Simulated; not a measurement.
# SiCs2F6, r2SCAN: a self-consistent calculation at fixed positions

Program: an electronic-structure code (development build), plane waves with its own PAW datasets. The cell is a slab in vacuum. It was generated, and needn't be a real material.

## Input

Lengths are in Å, energies in eV and positions fractional. Keys for the starting density, mixing and convergence are left out.

```yaml
crystal:
  lattice:
    - [6.244146, 0.0, 0.0]
    - [3.16432, 5.360419, 0.0]
    - [0.0, 0.0, 13.931697]
  atoms:
    - { symbol: Si, position: [0.150118, 0.185266, 0.179716] }
    - { symbol: Cs, position: [0.524346, 0.500711, 0.279269] }
    - { symbol: Cs, position: [0.821783, 0.846426, 0.099489] }
    - { symbol: F, position: [0.011725, 0.446112, 0.251553] }
    - { symbol: F, position: [0.472728, 0.986893, 0.262978] }
    - { symbol: F, position: [0.302941, 0.886549, 0.097214] }
    - { symbol: F, position: [0.862507, 0.312988, 0.109136] }
    - { symbol: F, position: [0.298027, 0.31041, 0.106661] }
    - { symbol: F, position: [0.03355, 0.027541, 0.250975] }
kpoints:
  mp_grid: { grid: [4, 4, 1], shift: [0.0, 0.5, 0.0] }
magnetization:
  spin_polarized: false
scf:
  occupations: { method: fermi_dirac, width: 0.0297 }
  lower_state_search: "off"
hamiltonian:
  pseudopotentials: { kind: paw }
  xc: r2scan
basis:
  ecutwfc: 500
```

## Result

- Free energy: -16880.3481 eV per cell, -1875.5942 eV per atom (its zero depends on the PAW datasets)
- Energy extrapolated to zero smearing: -16880.3481 eV per cell
- Valence electrons: 64
- k-points at the start of the run: 8
- Spin: not polarised

Electrons near each atom are the smooth valence density's integral over a sphere (radii in Å: Si 1.40, Cs 1.40, F 0.96). The spheres may overlap, only waves up to 11 Å⁻¹ are summed, and the values aren't ionic charges.

| Atom | Electrons |
|---|---|
| Si 1 | 5.04 |
| Cs 2 | 6.69 |
| Cs 3 | 6.70 |
| F 4 | 6.79 |
| F 5 | 6.68 |
| F 6 | 6.70 |
| F 7 | 6.74 |
| F 8 | 6.74 |
| F 9 | 6.76 |

Long-wave Fourier components of the smooth valence density, as its integral over the cell times exp(-iG·r), in electrons:

| h k l | d, Å | Re | Im |
|---|---|---|---|
| 0 0 1 | 13.932 | 22.8 | -50.2 |
| 0 0 2 | 6.966 | -21.2 | -24.7 |
| 1 1 0 | 5.414 | -4.47 | -11.4 |
| 1 0 0 | 5.377 | 4.58 | -5.97 |
| 0 1 0 | 5.360 | 5.27 | -7.68 |
| 1 1 1 | 5.046 | -12.9 | 0.80 |
| 1 1 -1 | 5.046 | 7.05 | -6.10 |
| 1 0 1 | 5.016 | -0.77 | -6.28 |
| 1 0 -1 | 5.016 | 8.83 | 0.95 |
| 0 1 1 | 5.003 | -3.00 | -6.45 |
| 0 1 -1 | 5.003 | 10.5 | 0.73 |
| 0 0 3 | 4.644 | -6.01 | 1.23 |
| 1 1 2 | 4.275 | -1.86 | 9.83 |
| 1 1 -2 | 4.275 | 5.13 | 2.85 |

This state isn't known to be the ground state.
